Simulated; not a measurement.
# Co2CuBa3O9, a composed functional: a self-consistent calculation at fixed positions

Program: an electronic-structure code (development build), plane waves with its own PAW datasets. The cell is a known structure type with other elements put in, at an estimated volume. It was generated, and needn't be a real material.

## Input

Lengths are in Å, energies in eV and positions fractional. Keys for the starting density, mixing and convergence are left out.

```yaml
crystal:
  lattice:
    - [2.8939232, 5.01240904, 0.0]
    - [-2.89391308, 5.01240904, 0.0]
    - [0.0, 0.0, 7.11337933]
  atoms:
    - { symbol: Co, position: [0.3333, 0.3334, 0.174] }
    - { symbol: Co, position: [0.6667, 0.6666, 0.826] }
    - { symbol: Cu, position: [0.0, 0.0, 0.5] }
    - { symbol: Ba, position: [0.0, 0.0, 0.0] }
    - { symbol: Ba, position: [0.3333, 0.3334, 0.6659] }
    - { symbol: Ba, position: [0.6667, 0.6666, 0.3341] }
    - { symbol: O, position: [0.5, 0.5, 0.0] }
    - { symbol: O, position: [0.0, 0.5, 0.0] }
    - { symbol: O, position: [0.5, 0.0, 0.0] }
    - { symbol: O, position: [0.1732, 0.1732, 0.3216] }
    - { symbol: O, position: [0.6536, 0.1732, 0.3216] }
    - { symbol: O, position: [0.1732, 0.6536, 0.3216] }
    - { symbol: O, position: [0.3464, 0.8268, 0.6784] }
    - { symbol: O, position: [0.8268, 0.8268, 0.6784] }
    - { symbol: O, position: [0.8268, 0.3464, 0.6784] }
kpoints:
  mp_grid: { grid: [4, 4, 3], shift: [0.0, 0.0, 0.0] }
magnetization:
  spin_polarized: false
scf:
  occupations: { method: tetrahedron }
  lower_state_search: "off"
hamiltonian:
  pseudopotentials: { kind: paw }
  xc: { exchange: rpbe, correlation: none }
basis:
  ecutwfc: 420
```

## Result

- Free energy: -39468.6270 eV per cell, -2631.2418 eV per atom (its zero depends on the PAW datasets)
- Valence electrons: 137
- k-points at the start of the run: 17
- Spin: not polarised

Electrons near each atom are the smooth valence density's integral over a sphere (radii in Å: Co 1.39, Cu 1.40, Ba 1.40, O 0.95). The spheres may overlap, only waves up to 11 Å⁻¹ are summed, and the values aren't ionic charges.

| Atom | Electrons |
|---|---|
| Co 1 | 17.05 |
| Co 2 | 17.05 |
| Cu 3 | 18.37 |
| Ba 4 | 7.37 |
| Ba 5 | 7.36 |
| Ba 6 | 7.36 |
| O 7 | 5.54 |
| O 8 | 5.54 |
| O 9 | 5.54 |
| O 10 | 5.56 |
| O 11 | 5.56 |
| O 12 | 5.56 |
| O 13 | 5.56 |
| O 14 | 5.56 |
| O 15 | 5.56 |

Long-wave Fourier components of the smooth valence density, as its integral over the cell times exp(-iG·r), in electrons:

| h k l | d, Å | Re | Im |
|---|---|---|---|
| 0 0 1 | 7.113 | -1.10 | 0.00 |
| 1 0 0 | 5.012 | 0.55 | 0.00 |
| 1 1 0 | 5.012 | 0.55 | 0.00 |
| 0 1 0 | 5.012 | 0.52 | 0.00 |
| 1 0 1 | 4.097 | -43.5 | 0.00 |
| 1 0 -1 | 4.097 | 1.15 | 0.00 |
| 1 1 1 | 4.097 | 1.15 | 0.00 |
| 1 1 -1 | 4.097 | -43.5 | 0.00 |
| 0 1 1 | 4.097 | -43.5 | 0.00 |
| 0 1 -1 | 4.097 | 1.14 | 0.00 |
| 0 0 2 | 3.557 | -3.53 | 0.00 |
| 1 0 2 | 2.901 | 4.21 | 0.00 |
| 1 0 -2 | 2.901 | 35.1 | 0.00 |
| 1 1 2 | 2.901 | 35.1 | 0.00 |

This state isn't known to be the ground state.
